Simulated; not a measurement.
# As2, revPBE: a self-consistent calculation at fixed positions

Program: an electronic-structure code (development build), plane waves with its own PAW datasets. The system is an isolated atom, molecule or cluster in a periodic box.

## Input

Lengths are in Å, energies in eV and positions fractional. Keys for the starting density, mixing and convergence are left out.

```yaml
crystal:
  lattice:
    - [10.104241, 0.0, 0.0]
    - [0.0, 10.104241, 0.0]
    - [0.0, 0.0, 10.104241]
  atoms:
    - { symbol: As, position: [0.5, 0.5, 0.37418751], spin: 2.0 }
    - { symbol: As, position: [0.5, 0.5, 0.62581249] }
kpoints:
  mp_grid: { grid: [1, 1, 1], shift: [0.0, 0.0, 0.0] }
magnetization:
  spin_polarized: true
scf:
  occupations: { method: fermi_dirac }
hamiltonian:
  pseudopotentials: { kind: paw }
  xc: revpbe
basis:
  ecutwfc: 420
```

## Result

- Free energy: -9718.0925 eV per cell, -4859.0463 eV per atom (its zero depends on the PAW datasets)
- Energy extrapolated to zero smearing: -9718.0924 eV per cell
- Valence electrons: 30
- k-points at the start of the run: 1
- Spin: collinear
- Total spin moment of the cell: about 0.0 μB

Electrons near each atom are the smooth valence density's integral over a sphere (radii in Å: As 1.40). The spheres may overlap, only waves up to 11 Å⁻¹ are summed, and the values aren't ionic charges. The spin moments are the program's own, from other spheres that don't overlap.

| Atom | Electrons | Spin moment, μB |
|---|---|---|
| As 1 | 13.58 | 0.53 |
| As 2 | 13.58 | -0.53 |

Long-wave Fourier components of the smooth valence density, as its integral over the cell times exp(-iG·r), in electrons:

| h k l | d, Å | Re | Im |
|---|---|---|---|
| 0 0 1 | 10.104 | -20.2 | 0.00 |
| 0 1 0 | 10.104 | -28.7 | 0.00 |
| 1 0 0 | 10.104 | -28.7 | 0.00 |
| 0 1 1 | 7.145 | 19.4 | 0.00 |
| 0 1 -1 | 7.145 | 19.4 | 0.00 |
| 1 0 1 | 7.145 | 19.4 | 0.00 |
| 1 0 -1 | 7.145 | 19.4 | 0.00 |
| 1 1 0 | 7.145 | 27.5 | 0.00 |
| 1 -1 0 | 7.145 | 27.5 | 0.00 |
| 1 1 1 | 5.834 | -18.6 | 0.00 |
| 1 1 -1 | 5.834 | -18.6 | 0.00 |
| 1 -1 1 | 5.834 | -18.6 | 0.00 |
| 1 -1 -1 | 5.834 | -18.6 | 0.00 |
| 0 0 2 | 5.052 | -0.05 | 0.00 |

This state isn't known to be the ground state.
